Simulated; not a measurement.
# Cr4B2, PBE: a self-consistent calculation at fixed positions

Program: an electronic-structure code (development build), plane waves with its own PAW datasets. The cell is a known structure type with other elements put in, at an estimated volume. It was generated, and needn't be a real material.

## Input

Lengths are in Å, energies in eV and positions fractional. Keys for the starting density, mixing and convergence are left out.

```yaml
crystal:
  lattice:
    - [4.54508525, 0.0, 0.0]
    - [0.0, 4.9667725, 0.0]
    - [0.0, 0.0, 3.01236084]
  atoms:
    - { symbol: Cr, position: [0.25, 0.34489, 0.0], spin: 3, spin_axis: [1.0, 0.0, 0.0] }
    - { symbol: Cr, position: [0.75, 0.65511, 0.0], spin: 3, spin_axis: [-0.5, 0.86602, 0.0] }
    - { symbol: Cr, position: [0.75, 0.15511, 0.5], spin: 3, spin_axis: [-0.49999, -0.86603, 0.0] }
    - { symbol: Cr, position: [0.25, 0.84489, 0.5], spin: 3, spin_axis: [1.0, 1.0e-05, 0.0] }
    - { symbol: B, position: [0.0, 0.0, 0.0] }
    - { symbol: B, position: [0.5, 0.5, 0.5] }
kpoints:
  mp_grid: { grid: [4, 4, 6], shift: [0.0, 0.0, 0.0] }
magnetization:
  noncollinear: true
  spin_orbit: false
scf:
  occupations: { method: fermi_dirac, width: 0.0172 }
hamiltonian:
  pseudopotentials: { kind: paw }
  xc: pbe
basis:
  ecutwfc: 420
```

## Result

- Free energy: -13822.2062 eV per cell, -2303.7010 eV per atom (its zero depends on the PAW datasets)
- Energy extrapolated to zero smearing: -13822.2041 eV per cell
- Valence electrons: 62
- k-points at the start of the run: 40
- Spin: spinor wavefunctions
- Total spin moment of the cell: about (0.0, 0.0, 0.0) μB

Electrons near each atom are the smooth valence density's integral over a sphere (radii in Å: Cr 1.40, B 1.15). The spheres may overlap, only waves up to 11 Å⁻¹ are summed, and the values aren't ionic charges. The spin moments are the program's own, under a smooth weight round each atom that overlaps its neighbours', so an atom can show some of a neighbour's spin and they needn't add up to the total.

| Atom | Electrons | Spin moment (x, y, z), μB |
|---|---|---|
| Cr 1 | 13.74 | 0.46, 0.04, 0.00 |
| Cr 2 | 13.74 | -0.46, -0.04, 0.00 |
| Cr 3 | 13.74 | -0.46, -0.04, 0.00 |
| Cr 4 | 13.74 | 0.46, 0.04, 0.00 |
| B 5 | 3.43 | 0.00, 0.00, 0.00 |
| B 6 | 3.43 | 0.00, 0.00, 0.00 |

Long-wave Fourier components of the smooth valence density, as its integral over the cell times exp(-iG·r), in electrons:

| h k l | d, Å | Re | Im |
|---|---|---|---|
| 1 1 0 | 3.353 | 3.35 | 0.00 |
| 1 -1 0 | 3.353 | 3.35 | 0.00 |
| 0 1 1 | 2.576 | -16.5 | 0.00 |
| 0 1 -1 | 2.576 | -16.5 | 0.00 |
| 1 0 1 | 2.511 | 2.04 | 0.00 |
| 1 0 -1 | 2.511 | 2.04 | 0.00 |
| 0 2 0 | 2.483 | -9.83 | 0.00 |
| 2 0 0 | 2.272 | -28.1 | 0.00 |
| 1 1 1 | 2.241 | -24.3 | 0.00 |
| 1 1 -1 | 2.241 | -24.3 | 0.00 |
| 1 -1 1 | 2.241 | 24.3 | 0.00 |
| 1 -1 -1 | 2.241 | 24.3 | 0.00 |
| 1 2 0 | 2.179 | 26.5 | 0.00 |
| 1 -2 0 | 2.179 | -26.5 | 0.00 |

This state isn't known to be the ground state.
